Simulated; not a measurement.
# F14Au2, a composed functional: a self-consistent calculation at fixed positions

Program: an electronic-structure code (development build), plane waves with its own PAW datasets. The cell is a known structure type with other elements put in, then strained and with its atoms displaced. It was generated, and needn't be a real material.

## Input

Lengths are in Å, energies in eV and positions fractional. Keys for the starting density, mixing and convergence are left out.

```yaml
crystal:
  lattice:
    - [-7.988876, 0.013497, -0.024878]
    - [0.015588, -4.038758, 2.801194]
    - [0.00189, 4.045154, 2.810434]
  atoms:
    - { symbol: F, position: [0.931662, 0.157463, 0.33363] }
    - { symbol: F, position: [0.071948, 0.337432, 0.176858] }
    - { symbol: F, position: [0.577827, 0.667546, 0.844712] }
    - { symbol: F, position: [0.43038, 0.838656, 0.665017] }
    - { symbol: Au, position: [0.003735, 0.992494, 0.005311] }
    - { symbol: Au, position: [0.492654, 0.509299, 0.497275] }
    - { symbol: F, position: [0.166854, 0.935744, 0.157618] }
    - { symbol: F, position: [0.835115, 0.154068, 0.927876] }
    - { symbol: F, position: [0.331879, 0.419207, 0.670999] }
    - { symbol: F, position: [0.664824, 0.677973, 0.424831] }
    - { symbol: F, position: [0.999734, 0.289679, 0.315805] }
    - { symbol: F, position: [0.501556, 0.786891, 0.784837] }
    - { symbol: F, position: [0.882177, 0.931594, 0.26638] }
    - { symbol: F, position: [0.111898, 0.264412, 0.92701] }
    - { symbol: F, position: [0.625726, 0.448238, 0.766872] }
    - { symbol: F, position: [0.381154, 0.767048, 0.436844] }
kpoints:
  mp_grid: { grid: [3, 4, 4], shift: [0.0, 0.0, 0.5] }
magnetization:
  spin_polarized: false
scf:
  occupations: { method: fermi_dirac, width: 0.0255 }
  lower_state_search: "off"
hamiltonian:
  pseudopotentials: { kind: paw }
  xc: { exchange: r2scan, correlation: pbe }
basis:
  ecutwfc: 500
```

## Result

- Free energy: -37436.6081 eV per cell, -2339.7880 eV per atom (its zero depends on the PAW datasets)
- Energy extrapolated to zero smearing: -37436.5965 eV per cell
- Valence electrons: 136
- k-points at the start of the run: 24
- Spin: not polarised

Electrons near each atom are the smooth valence density's integral over a sphere (radii in Å: F 0.96, Au 1.40). The spheres may overlap, only waves up to 11 Å⁻¹ are summed, and the values aren't ionic charges.

| Atom | Electrons |
|---|---|
| F 1 | 11.16 |
| F 2 | 9.82 |
| F 3 | 10.40 |
| F 4 | 10.81 |
| Au 5 | 23.95 |
| Au 6 | 23.89 |
| F 7 | 7.27 |
| F 8 | 7.07 |
| F 9 | 7.04 |
| F 10 | 7.02 |
| F 11 | 11.68 |
| F 12 | 11.87 |
| F 13 | 8.17 |
| F 14 | 7.73 |
| F 15 | 8.13 |
| F 16 | 8.18 |

Long-wave Fourier components of the smooth valence density, as the integral over the cell of the density times exp(-iG·r), in electrons:

| h k l | d, Å | Re | Im |
|---|---|---|---|
| 1 0 0 | 7.989 | 0.62 | -0.75 |
| 0 0 1 | 4.615 | -0.82 | -0.26 |
| 0 1 0 | 4.605 | 1.25 | 2.34 |
| 0 1 -1 | 4.042 | 40.8 | 1.35 |
| 1 -1 0 | 4.002 | 42.6 | 37.7 |
| 1 0 -1 | 4.002 | 40.3 | 36.7 |
| 2 0 0 | 3.994 | 43.7 | 0.01 |
| 1 0 1 | 3.990 | 40.2 | -35.2 |
| 1 1 0 | 3.977 | 39.4 | -36.8 |
| 1 -1 1 | 3.611 | 2.70 | -4.37 |
| 1 1 -1 | 3.602 | -1.49 | 2.28 |
| 2 -1 0 | 3.028 | 2.50 | 13.3 |
| 2 0 -1 | 3.025 | -3.96 | -15.8 |
| 2 0 1 | 3.015 | 1.61 | -18.1 |

This state isn't known to be the ground state.
